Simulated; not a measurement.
# Ba2YO6Mo, BLYP: a self-consistent calculation at fixed positions

Program: an electronic-structure code (development build), plane waves with its own PAW datasets. The cell is a known structure type with other elements put in, at an estimated volume. It was generated, and needn't be a real material.

## Input

Lengths are in Å, energies in eV and positions fractional. Keys for the starting density, mixing and convergence are left out.

```yaml
crystal:
  lattice:
    - [0.0, 4.203564, 4.203564]
    - [4.203564, 0.0, 4.203564]
    - [4.203564, 4.203564, 0.0]
  atoms:
    - { symbol: Ba, position: [0.25, 0.25, 0.25] }
    - { symbol: Ba, position: [0.75, 0.75, 0.75] }
    - { symbol: "Y", position: [0.5, 0.5, 0.5] }
    - { symbol: O, position: [0.75, 0.25, 0.25] }
    - { symbol: O, position: [0.25, 0.75, 0.25] }
    - { symbol: O, position: [0.25, 0.75, 0.75] }
    - { symbol: O, position: [0.75, 0.25, 0.75] }
    - { symbol: O, position: [0.25, 0.25, 0.75] }
    - { symbol: O, position: [0.75, 0.75, 0.25] }
    - { symbol: Mo, position: [0.0, 0.0, 0.0] }
kpoints:
  mp_grid: { grid: [4, 4, 4], shift: [0.0, 0.0, 0.0] }
magnetization:
  spin_polarized: false
scf:
  occupations: { method: fermi_dirac }
  lower_state_search: "off"
hamiltonian:
  pseudopotentials: { kind: paw }
  xc: blyp
basis:
  ecutwfc: 420
```

## Result

- Free energy: -24195.8447 eV per cell, -2419.5845 eV per atom (its zero depends on the PAW datasets)
- Energy extrapolated to zero smearing: -24195.7696 eV per cell
- Valence electrons: 81
- k-points at the start of the run: 8
- Spin: not polarised

Electrons near each atom are the smooth valence density's integral over a sphere (radii in Å: Ba 1.40, Y 1.40, O 0.95, Mo 1.40). The spheres may overlap, only waves up to 11 Å⁻¹ are summed, and the values aren't ionic charges.

| Atom | Electrons |
|---|---|
| Ba 1 | 7.37 |
| Ba 2 | 7.37 |
| Y 3 | 9.67 |
| O 4 | 5.70 |
| O 5 | 5.70 |
| O 6 | 5.70 |
| O 7 | 5.70 |
| O 8 | 5.70 |
| O 9 | 5.70 |
| Mo 10 | 12.60 |

Long-wave Fourier components of the smooth valence density, as its integral over the cell times exp(-iG·r), in electrons:

| h k l | d, Å | Re | Im |
|---|---|---|---|
| 0 0 1 | 4.854 | 2.67 | 0.00 |
| 0 1 0 | 4.854 | 2.67 | 0.00 |
| 1 0 0 | 4.854 | 2.67 | 0.00 |
| 1 1 1 | 4.854 | 2.67 | 0.00 |
| 0 1 1 | 4.204 | 16.6 | 0.00 |
| 1 0 1 | 4.204 | 16.6 | 0.00 |
| 1 1 0 | 4.204 | 16.6 | 0.00 |
| 1 2 1 | 2.972 | 10.4 | 0.00 |
| 2 1 1 | 2.972 | 10.4 | 0.00 |
| 0 1 -1 | 2.972 | 10.4 | 0.00 |
| 1 0 -1 | 2.972 | 10.4 | 0.00 |
| 1 1 2 | 2.972 | 10.4 | 0.00 |
| 1 -1 0 | 2.972 | 10.4 | 0.00 |
| 0 1 2 | 2.535 | 1.87 | 0.00 |

This state isn't known to be the ground state.
